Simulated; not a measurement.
# Sc6Mn2Ti2, PBE: a self-consistent calculation at fixed positions

Program: an electronic-structure code (development build), plane waves with its own PAW datasets. The cell is a known structure type with other elements put in, at an estimated volume. It was generated, and needn't be a real material.

## Input

Lengths are in Å, energies in eV and positions fractional. Keys for the starting density, mixing and convergence are left out.

```yaml
crystal:
  lattice:
    - [3.635093, 0.0, 0.0]
    - [1.817547, -5.874315, 0.0]
    - [0.0, 0.0, -8.459383]
  atoms:
    - { symbol: Sc, position: [0.08702, 0.82596, 0.75] }
    - { symbol: Sc, position: [0.91298, 0.17404, 0.25] }
    - { symbol: Mn, position: [0.0, 0.0, 0.0] }
    - { symbol: Mn, position: [0.0, 0.0, 0.5] }
    - { symbol: Ti, position: [0.74949, 0.50102, 0.75] }
    - { symbol: Ti, position: [0.25051, 0.49898, 0.25] }
    - { symbol: Sc, position: [0.35334, 0.29332, 0.93962] }
    - { symbol: Sc, position: [0.64666, 0.70668, 0.43962] }
    - { symbol: Sc, position: [0.64666, 0.70668, 0.06038] }
    - { symbol: Sc, position: [0.35334, 0.29332, 0.56038] }
kpoints:
  mp_grid: { grid: [5, 3, 2], shift: [0.5, 0.5, 0.5] }
magnetization:
  spin_polarized: false
scf:
  occupations: { method: fermi_dirac }
  lower_state_search: "off"
hamiltonian:
  pseudopotentials: { kind: paw }
  xc: pbe
basis:
  ecutwfc: 420
```

## Result

- Free energy: -25605.1635 eV per cell, -2560.5163 eV per atom (its zero depends on the PAW datasets)
- Energy extrapolated to zero smearing: -25604.9094 eV per cell
- Valence electrons: 120
- k-points at the start of the run: 8
- Spin: not polarised

Electrons near each atom are the smooth valence density's integral over a sphere (radii in Å: Sc 1.40, Mn 1.40, Ti 1.40). The spheres may overlap, only waves up to 11 Å⁻¹ are summed, and the values aren't ionic charges.

| Atom | Electrons |
|---|---|
| Sc 1 | 9.99 |
| Sc 2 | 9.99 |
| Mn 3 | 14.84 |
| Mn 4 | 14.84 |
| Ti 5 | 11.11 |
| Ti 6 | 11.11 |
| Sc 7 | 9.84 |
| Sc 8 | 9.84 |
| Sc 9 | 9.84 |
| Sc 10 | 9.84 |

Long-wave Fourier components of the smooth valence density, as its integral over the cell times exp(-iG·r), in electrons:

| h k l | d, Å | Re | Im |
|---|---|---|---|
| 0 1 0 | 5.874 | 4.97 | 0.00 |
| 0 1 1 | 4.825 | -3.18 | 0.00 |
| 0 1 -1 | 4.825 | 3.18 | 0.00 |
| 0 0 2 | 4.230 | 13.8 | 0.00 |
| 1 1 0 | 3.473 | 17.8 | 0.00 |
| 1 0 0 | 3.473 | 17.8 | 0.00 |
| 0 1 2 | 3.433 | 26.8 | 0.00 |
| 0 1 -2 | 3.433 | 26.8 | 0.00 |
| 1 0 1 | 3.212 | -0.37 | 0.00 |
| 1 0 -1 | 3.212 | 0.37 | 0.00 |
| 1 1 1 | 3.212 | 0.37 | 0.00 |
| 1 1 -1 | 3.212 | -0.37 | 0.00 |
| 0 2 0 | 2.937 | 6.48 | 0.00 |
| 0 2 1 | 2.775 | -14.1 | 0.00 |

This state isn't known to be the ground state.
